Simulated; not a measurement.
# Pb2Bi2Cl2O4, BLYP: a self-consistent calculation at fixed positions

Program: an electronic-structure code (development build), plane waves with its own PAW datasets. The cell is strained, with displaced atoms. It was generated, and needn't be a real material.

## Input

Lengths are in Å, energies in eV and positions fractional. Keys for the starting density, mixing and convergence are left out.

```yaml
crystal:
  lattice:
    - [-5.78339, 0.034232, 0.140909]
    - [0.033915, -5.794006, 0.159199]
    - [2.736124, -0.194519, 6.222473]
  atoms:
    - { symbol: Pb, position: [0.356755, 0.742469, 0.75212] }
    - { symbol: Pb, position: [0.611131, 0.248275, 0.243953] }
    - { symbol: Bi, position: [0.080344, 0.716092, 0.180606] }
    - { symbol: Bi, position: [0.892669, 0.232537, 0.820612] }
    - { symbol: Cl, position: [0.728609, 0.740146, 0.499269] }
    - { symbol: Cl, position: [0.226628, 0.267976, 0.511966] }
    - { symbol: O, position: [0.756008, 0.987397, 0.988163] }
    - { symbol: O, position: [0.248568, 0.505504, 0.991038] }
    - { symbol: O, position: [0.232463, 0.004863, 0.973186] }
    - { symbol: O, position: [0.770498, 0.52009, 0.978204] }
kpoints:
  mp_grid: { grid: [4, 3, 3], shift: [0.0, 0.5, 0.0] }
magnetization:
  spin_polarized: false
scf:
  occupations: { method: fermi_dirac }
  lower_state_search: "off"
hamiltonian:
  pseudopotentials: { kind: paw }
  xc: blyp
basis:
  ecutwfc: 420
```

## Result

- Free energy: -53168.6012 eV per cell, -5316.8601 eV per atom (its zero depends on the PAW datasets)
- Energy extrapolated to zero smearing: -53168.6012 eV per cell
- Valence electrons: 96
- k-points at the start of the run: 19
- Spin: not polarised

Electrons near each atom are the smooth valence density's integral over a sphere (radii in Å: Pb 1.40, Bi 1.40, Cl 1.28, O 0.95). The spheres may overlap, only waves up to 11 Å⁻¹ are summed, and the values aren't ionic charges.

| Atom | Electrons |
|---|---|
| Pb 1 | 11.81 |
| Pb 2 | 11.73 |
| Bi 3 | 12.64 |
| Bi 4 | 12.73 |
| Cl 5 | 6.19 |
| Cl 6 | 6.19 |
| O 7 | 5.61 |
| O 8 | 5.58 |
| O 9 | 5.56 |
| O 10 | 5.62 |

Long-wave Fourier components of the smooth valence density, as its integral over the cell times exp(-iG·r), in electrons:

| h k l | d, Å | Re | Im |
|---|---|---|---|
| 0 0 1 | 6.280 | 21.8 | 2.95 |
| 0 1 0 | 5.787 | -2.62 | 1.05 |
| 1 0 0 | 5.351 | 5.75 | 0.07 |
| 1 0 -1 | 5.153 | 4.76 | 0.01 |
| 0 1 1 | 4.380 | -0.25 | 3.34 |
| 0 1 -1 | 4.141 | 1.19 | -1.96 |
| 1 1 0 | 3.950 | 12.9 | 3.25 |
| 1 -1 -1 | 3.918 | 13.0 | -1.83 |
| 1 -1 0 | 3.907 | -14.4 | 1.56 |
| 1 1 -1 | 3.783 | -15.2 | -2.25 |
| 1 0 1 | 3.473 | 10.8 | 1.36 |
| 1 0 -2 | 3.313 | 10.8 | 0.41 |
| 0 0 2 | 3.140 | -0.43 | 3.13 |
| 1 1 1 | 3.029 | 32.7 | 5.96 |

This state isn't known to be the ground state.
